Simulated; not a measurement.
# Cl8Cs2Au2, PBE with spin-orbit coupling: a self-consistent calculation at fixed positions

Program: an electronic-structure code (development build), plane waves with its own PAW datasets. The cell is a known structure type with other elements put in, at an estimated volume. It was generated, and needn't be a real material.

## Input

Lengths are in Å, energies in eV and positions fractional. Keys for the starting density, mixing and convergence are left out.

```yaml
crystal:
  lattice:
    - [0.0, 6.022261, 0.0]
    - [1.37309, -3.011131, 6.233816]
    - [9.958873, 0.0, 0.0]
  atoms:
    - { symbol: Cl, position: [0.313, 0.0374, 0.1446] }
    - { symbol: Cl, position: [0.7756, 0.9626, 0.3554] }
    - { symbol: Cl, position: [0.687, 0.9626, 0.8554] }
    - { symbol: Cl, position: [0.2244, 0.0374, 0.6446] }
    - { symbol: Cs, position: [0.7263, 0.5, 0.75] }
    - { symbol: Cs, position: [0.2737, 0.5, 0.25] }
    - { symbol: Cl, position: [0.1645, 0.371, 0.9306] }
    - { symbol: Cl, position: [0.2935, 0.629, 0.5694] }
    - { symbol: Cl, position: [0.8355, 0.629, 0.0694] }
    - { symbol: Cl, position: [0.7065, 0.371, 0.4306] }
    - { symbol: Au, position: [0.0, 0.0, 0.0] }
    - { symbol: Au, position: [0.5, 0.0, 0.5] }
kpoints:
  mp_grid: { grid: [4, 3, 2], shift: [0.0, 0.0, 0.0] }
magnetization:
  noncollinear: true
  spin_orbit: true
scf:
  occupations: { method: gaussian, width: 0.2079 }
hamiltonian:
  pseudopotentials: { kind: paw_fr }
  xc: pbe
basis:
  ecutwfc: 420
```

## Result

- Free energy: -46371.4074 eV per cell, -3864.2839 eV per atom (its zero depends on the PAW datasets)
- Energy extrapolated to zero smearing: -46371.4074 eV per cell
- Valence electrons: 112
- k-points at the start of the run: 14
- Spin: spinor wavefunctions, with every site's spin moment under 0.01 μB

Electrons near each atom are the smooth valence density's integral over a sphere (radii in Å: Cl 1.28, Cs 1.40, Au 1.40). The spheres may overlap, only waves up to 11 Å⁻¹ are summed, and the values aren't ionic charges.

| Atom | Electrons |
|---|---|
| Cl 1 | 6.19 |
| Cl 2 | 6.19 |
| Cl 3 | 6.19 |
| Cl 4 | 6.19 |
| Cs 5 | 6.70 |
| Cs 6 | 6.70 |
| Cl 7 | 6.22 |
| Cl 8 | 6.22 |
| Cl 9 | 6.22 |
| Cl 10 | 6.22 |
| Au 11 | 17.91 |
| Au 12 | 17.91 |

Long-wave Fourier components of the smooth valence density, as its integral over the cell times exp(-iG·r), in electrons:

| h k l | d, Å | Re | Im |
|---|---|---|---|
| 0 1 0 | 6.234 | 26.7 | 0.00 |
| 1 0 0 | 5.423 | -1.66 | 0.00 |
| 1 -1 0 | 5.423 | 1.66 | 0.00 |
| 1 -1 -1 | 4.937 | 32.5 | 0.00 |
| 1 0 1 | 4.937 | 32.5 | 0.00 |
| 0 0 2 | 4.863 | 28.1 | 0.00 |
| 1 -1 1 | 4.558 | 35.9 | 0.00 |
| 1 0 -1 | 4.558 | 35.9 | 0.00 |
| 0 1 2 | 4.310 | 32.4 | 0.00 |
| 1 -1 -2 | 3.801 | 14.4 | 0.00 |
| 1 0 2 | 3.801 | -14.4 | 0.00 |
| 0 1 -2 | 3.488 | 16.8 | 0.00 |
| 1 -1 2 | 3.463 | -19.0 | 0.00 |
| 1 0 -2 | 3.463 | 19.0 | 0.00 |

This state isn't known to be the ground state.
